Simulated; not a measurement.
# Nd2Cr2Ge6, r2SCAN: a self-consistent calculation at fixed positions

Program: an electronic-structure code (development build), plane waves with its own PAW datasets. The cell is a known structure type with other elements put in, at an estimated volume. It was generated, and needn't be a real material.

## Input

Lengths are in Å, energies in eV and positions fractional. Keys for the starting density, mixing and convergence are left out.

```yaml
crystal:
  lattice:
    - [6.200554, 0.0, 0.0]
    - [-3.100277, 5.369841, 0.0]
    - [0.0, 0.0, 5.769237]
  atoms:
    - { symbol: Nd, position: [0.3333, 0.6667, 0.75] }
    - { symbol: Nd, position: [0.6666, 0.3333, 0.25] }
    - { symbol: Cr, position: [0.0, 0.0, 0.0] }
    - { symbol: Cr, position: [0.0, 0.0, 0.5] }
    - { symbol: Ge, position: [0.19308, 0.3862, 0.25] }
    - { symbol: Ge, position: [0.80688, 0.19308, 0.75] }
    - { symbol: Ge, position: [0.6138, 0.80688, 0.25] }
    - { symbol: Ge, position: [0.80692, 0.6138, 0.75] }
    - { symbol: Ge, position: [0.19312, 0.80692, 0.25] }
    - { symbol: Ge, position: [0.3862, 0.19312, 0.75] }
kpoints:
  mp_grid: { grid: [4, 4, 3], shift: [0.0, 0.0, 0.0] }
magnetization:
  spin_polarized: false
scf:
  occupations: { method: fermi_dirac }
hamiltonian:
  pseudopotentials: { kind: paw }
  xc: r2scan
basis:
  ecutwfc: 500
```

## Result

- Free energy: -47271.3148 eV per cell, -4727.1315 eV per atom (its zero depends on the PAW datasets)
- Energy extrapolated to zero smearing: -47270.8946 eV per cell
- Valence electrons: 140
- k-points at the start of the run: 26 (the crystal's symmetry wasn't imposed)
- Spin: not polarised

Electrons near each atom are the smooth valence density's integral over a sphere (radii in Å: Nd 1.40, Cr 1.40, Ge 1.40). The spheres may overlap, only waves up to 11 Å⁻¹ are summed, and the values aren't ionic charges.

| Atom | Electrons |
|---|---|
| Nd 1 | 11.57 |
| Nd 2 | 11.57 |
| Cr 3 | 13.48 |
| Cr 4 | 13.48 |
| Ge 5 | 13.08 |
| Ge 6 | 13.08 |
| Ge 7 | 13.08 |
| Ge 8 | 13.08 |
| Ge 9 | 13.08 |
| Ge 10 | 13.08 |

Long-wave Fourier components of the smooth valence density, as its integral over the cell times exp(-iG·r), in electrons:

| h k l | d, Å | Re | Im |
|---|---|---|---|
| 0 1 0 | 5.370 | 12.4 | 0.00 |
| 1 0 0 | 5.370 | 12.4 | 0.00 |
| 1 -1 0 | 5.370 | 12.4 | 0.00 |
| 0 1 1 | 3.931 | 12.0 | 0.00 |
| 0 1 -1 | 3.931 | -12.0 | 0.00 |
| 1 0 1 | 3.931 | -12.0 | 0.00 |
| 1 0 -1 | 3.931 | 12.0 | 0.00 |
| 1 -1 1 | 3.931 | 12.0 | 0.00 |
| 1 -1 -1 | 3.931 | -12.0 | 0.00 |
| 1 1 0 | 3.100 | 17.7 | 0.00 |
| 1 -2 0 | 3.100 | 17.7 | 0.00 |
| 2 -1 0 | 3.100 | 17.7 | 0.01 |
| 0 0 2 | 2.885 | -50.8 | 0.00 |
| 0 2 0 | 2.685 | -13.0 | 0.00 |

This state isn't known to be the ground state.
